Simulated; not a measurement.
# Mo6Sn2, PBE: a self-consistent calculation at fixed positions

Program: an electronic-structure code (development build), plane waves with its own PAW datasets. The cell matches entry 1521796 of the Crystallography Open Database, at 1.007 times its volume per atom.

## Input

Lengths are in Å, energies in eV and positions fractional. Keys for the starting density, mixing and convergence are left out.

```yaml
crystal:
  lattice:
    - [5.105514, 0.0, 0.0]
    - [0.0, 5.105514, 0.0]
    - [0.0, 0.0, 5.105514]
  atoms:
    - { symbol: Mo, position: [0.25, 0.0, 0.5] }
    - { symbol: Mo, position: [0.5, 0.75, 0.0] }
    - { symbol: Mo, position: [0.75, 0.0, 0.5] }
    - { symbol: Mo, position: [0.5, 0.25, 0.0] }
    - { symbol: Mo, position: [0.0, 0.5, 0.75] }
    - { symbol: Mo, position: [0.0, 0.5, 0.25] }
    - { symbol: Sn, position: [0.0, 0.0, 0.0] }
    - { symbol: Sn, position: [0.5, 0.5, 0.5] }
kpoints:
  mp_grid: { grid: [4, 4, 4], shift: [0.0, 0.0, 0.0] }
magnetization:
  spin_polarized: false
scf:
  occupations: { method: gaussian, width: 0.0707 }
  lower_state_search: "off"
hamiltonian:
  pseudopotentials: { kind: paw }
  xc: pbe
basis:
  ecutwfc: 420
```

## Result

- Free energy: -41783.9523 eV per cell, -5222.9940 eV per atom (its zero depends on the PAW datasets)
- Energy extrapolated to zero smearing: -41783.9362 eV per cell
- Valence electrons: 112
- k-points at the start of the run: 10
- Spin: not polarised

Electrons near each atom are the smooth valence density's integral over a sphere (radii in Å: Mo 1.40, Sn 1.40). The spheres may overlap, only waves up to 11 Å⁻¹ are summed, and the values aren't ionic charges.

| Atom | Electrons |
|---|---|
| Mo 1 | 12.79 |
| Mo 2 | 12.79 |
| Mo 3 | 12.79 |
| Mo 4 | 12.79 |
| Mo 5 | 12.79 |
| Mo 6 | 12.79 |
| Sn 7 | 12.70 |
| Sn 8 | 12.70 |

Long-wave Fourier components of the smooth valence density, as its integral over the cell times exp(-iG·r), in electrons:

| h k l | d, Å | Re | Im |
|---|---|---|---|
| 0 1 1 | 3.610 | 0.50 | 0.00 |
| 0 1 -1 | 3.610 | 0.50 | 0.00 |
| 1 0 1 | 3.610 | 0.50 | 0.00 |
| 1 0 -1 | 3.610 | 0.50 | 0.00 |
| 1 1 0 | 3.610 | 0.50 | 0.00 |
| 1 -1 0 | 3.610 | 0.50 | 0.00 |
| 0 0 2 | 2.553 | 26.8 | 0.00 |
| 0 2 0 | 2.553 | 26.8 | 0.00 |
| 2 0 0 | 2.553 | 26.8 | 0.00 |
| 0 1 2 | 2.283 | 21.6 | 0.00 |
| 0 1 -2 | 2.283 | 21.6 | 0.00 |
| 0 2 1 | 2.283 | -21.6 | 0.00 |
| 0 2 -1 | 2.283 | -21.6 | 0.00 |
| 1 0 2 | 2.283 | -21.6 | 0.00 |

This state isn't known to be the ground state.
